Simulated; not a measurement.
# Ru4Ge2S8, BLYP: a self-consistent calculation at fixed positions

Program: an electronic-structure code (development build), plane waves with its own PAW datasets. The cell is a known structure type with other elements put in, at an estimated volume. It was generated, and needn't be a real material.

## Input

Lengths are in Å, energies in eV and positions fractional. Keys for the starting density, mixing and convergence are left out.

```yaml
crystal:
  lattice:
    - [0.0, 6.66550531, 0.0]
    - [6.66550531, 0.0, 0.0]
    - [3.33275265, 3.33275265, -5.59828476]
  atoms:
    - { symbol: Ru, position: [0.875, 0.625, 0.75] }
    - { symbol: Ru, position: [0.375, 0.625, 0.25] }
    - { symbol: Ru, position: [0.375, 0.625, 0.75] }
    - { symbol: Ru, position: [0.375, 0.125, 0.25] }
    - { symbol: Ge, position: [0.0, 0.0, 0.0] }
    - { symbol: Ge, position: [0.75, 0.25, 0.5] }
    - { symbol: S, position: [0.6, 0.359, 0.282] }
    - { symbol: S, position: [0.109, 0.368, 0.782] }
    - { symbol: S, position: [0.118, 0.359, 0.282] }
    - { symbol: S, position: [0.109, 0.85, 0.782] }
    - { symbol: S, position: [0.15, 0.891, 0.218] }
    - { symbol: S, position: [0.641, 0.4, 0.718] }
    - { symbol: S, position: [0.632, 0.891, 0.218] }
    - { symbol: S, position: [0.641, 0.882, 0.718] }
kpoints:
  mp_grid: { grid: [3, 3, 3], shift: [0.0, 0.0, 0.0] }
magnetization:
  spin_polarized: false
scf:
  occupations: { method: fermi_dirac }
  lower_state_search: "off"
hamiltonian:
  pseudopotentials: { kind: paw }
  xc: blyp
basis:
  ecutwfc: 420
```

## Result

- Free energy: -39429.3275 eV per cell, -2816.3805 eV per atom (its zero depends on the PAW datasets)
- Energy extrapolated to zero smearing: -39429.0972 eV per cell
- Valence electrons: 140
- k-points at the start of the run: 6
- Spin: not polarised

Electrons near each atom are the smooth valence density's integral over a sphere (radii in Å: Ru 1.40, Ge 1.40, S 1.32). The spheres may overlap, only waves up to 11 Å⁻¹ are summed, and the values aren't ionic charges.

| Atom | Electrons |
|---|---|
| Ru 1 | 15.24 |
| Ru 2 | 15.24 |
| Ru 3 | 15.24 |
| Ru 4 | 15.24 |
| Ge 5 | 13.92 |
| Ge 6 | 13.92 |
| S 7 | 5.67 |
| S 8 | 5.67 |
| S 9 | 5.67 |
| S 10 | 5.67 |
| S 11 | 5.67 |
| S 12 | 5.67 |
| S 13 | 5.67 |
| S 14 | 5.67 |

Long-wave Fourier components of the smooth valence density, as its integral over the cell times exp(-iG·r), in electrons:

| h k l | d, Å | Re | Im |
|---|---|---|---|
| 0 1 0 | 5.727 | -6.56 | 6.56 |
| 0 1 1 | 5.727 | -6.56 | -6.56 |
| 1 0 0 | 5.727 | -6.56 | -6.56 |
| 1 0 1 | 5.727 | -6.56 | 6.56 |
| 1 1 0 | 3.606 | 20.6 | 0.00 |
| 1 1 2 | 3.606 | 20.6 | 0.00 |
| 1 -1 1 | 3.606 | 20.6 | 0.00 |
| 1 -1 -1 | 3.606 | 20.6 | 0.00 |
| 0 2 1 | 3.333 | 20.3 | 0.00 |
| 2 0 1 | 3.333 | 20.3 | 0.00 |
| 0 1 2 | 3.256 | 27.6 | -27.6 |
| 1 0 2 | 3.256 | 27.6 | 27.6 |
| 0 1 -1 | 3.256 | 27.6 | 27.6 |
| 1 0 -1 | 3.256 | 27.6 | -27.6 |

This state isn't known to be the ground state.
